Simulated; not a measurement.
# Ni2Lu4, a composed functional: a self-consistent calculation at fixed positions

Program: an electronic-structure code (development build), plane waves with its own PAW datasets. The cell is a known structure type with other elements put in, then strained and with its atoms displaced. It was generated, and needn't be a real material.

## Input

Lengths are in Å, energies in eV and positions fractional. Keys for the starting density, mixing and convergence are left out.

```yaml
crystal:
  lattice:
    - [-3.477488, 3.436125, 2.843246]
    - [3.446458, -3.412283, 2.776329]
    - [3.420124, 3.35492, -2.814171]
  atoms:
    - { symbol: Ni, position: [0.22579, 0.213302, 0.981547] }
    - { symbol: Ni, position: [0.754521, 0.734402, 0.007568] }
    - { symbol: Lu, position: [0.679852, 0.175195, 0.840757] }
    - { symbol: Lu, position: [0.155202, 0.335544, 0.486089] }
    - { symbol: Lu, position: [0.370308, 0.841149, 0.196378] }
    - { symbol: Lu, position: [0.840805, 0.676712, 0.491459] }
kpoints:
  mp_grid: { grid: [4, 4, 4], shift: [0.5, 0.0, 0.0] }
magnetization:
  spin_polarized: false
scf:
  occupations: { method: fermi_dirac }
  lower_state_search: "off"
hamiltonian:
  pseudopotentials: { kind: paw }
  xc: { exchange: b88, correlation: pbe }
basis:
  ecutwfc: 420
```

## Result

- Free energy: -70765.7962 eV per cell, -11794.2994 eV per atom (its zero depends on the PAW datasets)
- Energy extrapolated to zero smearing: -70765.6632 eV per cell
- Valence electrons: 136
- k-points at the start of the run: 32
- Spin: not polarised

Electrons near each atom are the smooth valence density's integral over a sphere (radii in Å: Ni 1.38, Lu 1.40). The spheres may overlap, only waves up to 11 Å⁻¹ are summed, and the values aren't ionic charges.

| Atom | Electrons |
|---|---|
| Ni 1 | 17.55 |
| Ni 2 | 17.56 |
| Lu 3 | 22.92 |
| Lu 4 | 22.91 |
| Lu 5 | 22.91 |
| Lu 6 | 22.95 |

Long-wave Fourier components of the smooth valence density, as its integral over the cell times exp(-iG·r), in electrons:

| h k l | d, Å | Re | Im |
|---|---|---|---|
| 1 -1 0 | 4.869 | 9.86 | 2.22 |
| 0 0 1 | 4.788 | 8.22 | -4.05 |
| 1 0 -1 | 4.372 | -1.39 | 0.45 |
| 1 0 0 | 4.347 | 2.60 | 4.10 |
| 0 1 0 | 4.325 | 2.84 | 0.05 |
| 0 1 -1 | 4.311 | -3.34 | -3.77 |
| 1 -1 -1 | 3.433 | -7.85 | -3.81 |
| 1 -1 1 | 3.395 | -1.07 | -1.00 |
| 1 1 -1 | 2.810 | 39.7 | -11.2 |
| 2 -1 -1 | 2.720 | -45.0 | 2.19 |
| 2 -1 0 | 2.704 | 54.3 | -3.36 |
| 1 -2 0 | 2.688 | -44.6 | -2.38 |
| 1 0 -2 | 2.683 | 46.5 | 0.28 |
| 1 -2 1 | 2.676 | 50.2 | 1.88 |

This state isn't known to be the ground state.
